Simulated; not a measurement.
# O6Pb2TeMg, PBE: a self-consistent calculation at fixed positions

Program: an electronic-structure code (development build), plane waves with its own PAW datasets. The cell is strained, with displaced atoms. It was generated, and needn't be a real material.

## Input

Lengths are in Å, energies in eV and positions fractional. Keys for the starting density, mixing and convergence are left out.

```yaml
crystal:
  lattice:
    - [0.008636, 4.096485, 4.153255]
    - [3.909458, 0.157238, 4.004654]
    - [4.006592, 4.045017, 0.060104]
  atoms:
    - { symbol: O, position: [0.748477, 0.232855, 0.271328] }
    - { symbol: O, position: [0.260068, 0.716149, 0.248745] }
    - { symbol: O, position: [0.261501, 0.728739, 0.751518] }
    - { symbol: O, position: [0.752703, 0.256148, 0.738869] }
    - { symbol: O, position: [0.281801, 0.2511, 0.748781] }
    - { symbol: O, position: [0.752294, 0.727597, 0.264786] }
    - { symbol: Pb, position: [0.236372, 0.261637, 0.256373] }
    - { symbol: Pb, position: [0.755419, 0.735802, 0.737977] }
    - { symbol: Te, position: [0.509087, 0.470452, 0.48922] }
    - { symbol: Mg, position: [0.993504, 0.010994, 0.012784] }
kpoints:
  mp_grid: { grid: [4, 4, 4], shift: [0.5, 0.0, 0.5] }
magnetization:
  spin_polarized: false
scf:
  occupations: { method: cold, width: 0.0219 }
  lower_state_search: "off"
hamiltonian:
  pseudopotentials: { kind: paw }
  xc: pbe
basis:
  ecutwfc: 420
```

## Result

- Free energy: -36119.4018 eV per cell, -3611.9402 eV per atom (its zero depends on the PAW datasets)
- Energy extrapolated to zero smearing: -36119.4018 eV per cell
- Valence electrons: 90
- k-points at the start of the run: 32
- Spin: not polarised

Electrons near each atom are the smooth valence density's integral over a sphere (radii in Å: O 0.95, Pb 1.40, Te 1.40, Mg 1.40). The spheres may overlap, only waves up to 11 Å⁻¹ are summed, and the values aren't ionic charges.

| Atom | Electrons |
|---|---|
| O 1 | 5.86 |
| O 2 | 5.73 |
| O 3 | 5.64 |
| O 4 | 5.70 |
| O 5 | 5.81 |
| O 6 | 5.66 |
| Pb 7 | 11.79 |
| Pb 8 | 11.78 |
| Te 9 | 15.44 |
| Mg 10 | 9.75 |

Long-wave Fourier components of the smooth valence density, as its integral over the cell times exp(-iG·r), in electrons:

| h k l | d, Å | Re | Im |
|---|---|---|---|
| 1 1 1 | 4.701 | -2.88 | -2.85 |
| 1 0 0 | 4.686 | -4.26 | 1.18 |
| 0 0 1 | 4.610 | -6.48 | -1.37 |
| 0 1 0 | 4.461 | -7.33 | -2.88 |
| 1 1 0 | 4.044 | 10.5 | 2.40 |
| 1 0 1 | 3.987 | 10.4 | -3.57 |
| 0 1 1 | 3.952 | 10.2 | 2.15 |
| 2 1 1 | 2.917 | 21.6 | 2.99 |
| 1 0 -1 | 2.860 | 21.0 | -0.60 |
| 1 1 2 | 2.846 | 20.4 | 0.22 |
| 1 2 1 | 2.794 | 19.7 | 3.21 |
| 1 -1 0 | 2.769 | 20.2 | -0.20 |
| 0 1 -1 | 2.768 | 20.5 | 1.29 |
| 2 1 0 | 2.476 | 0.42 | -0.74 |

This state isn't known to be the ground state.
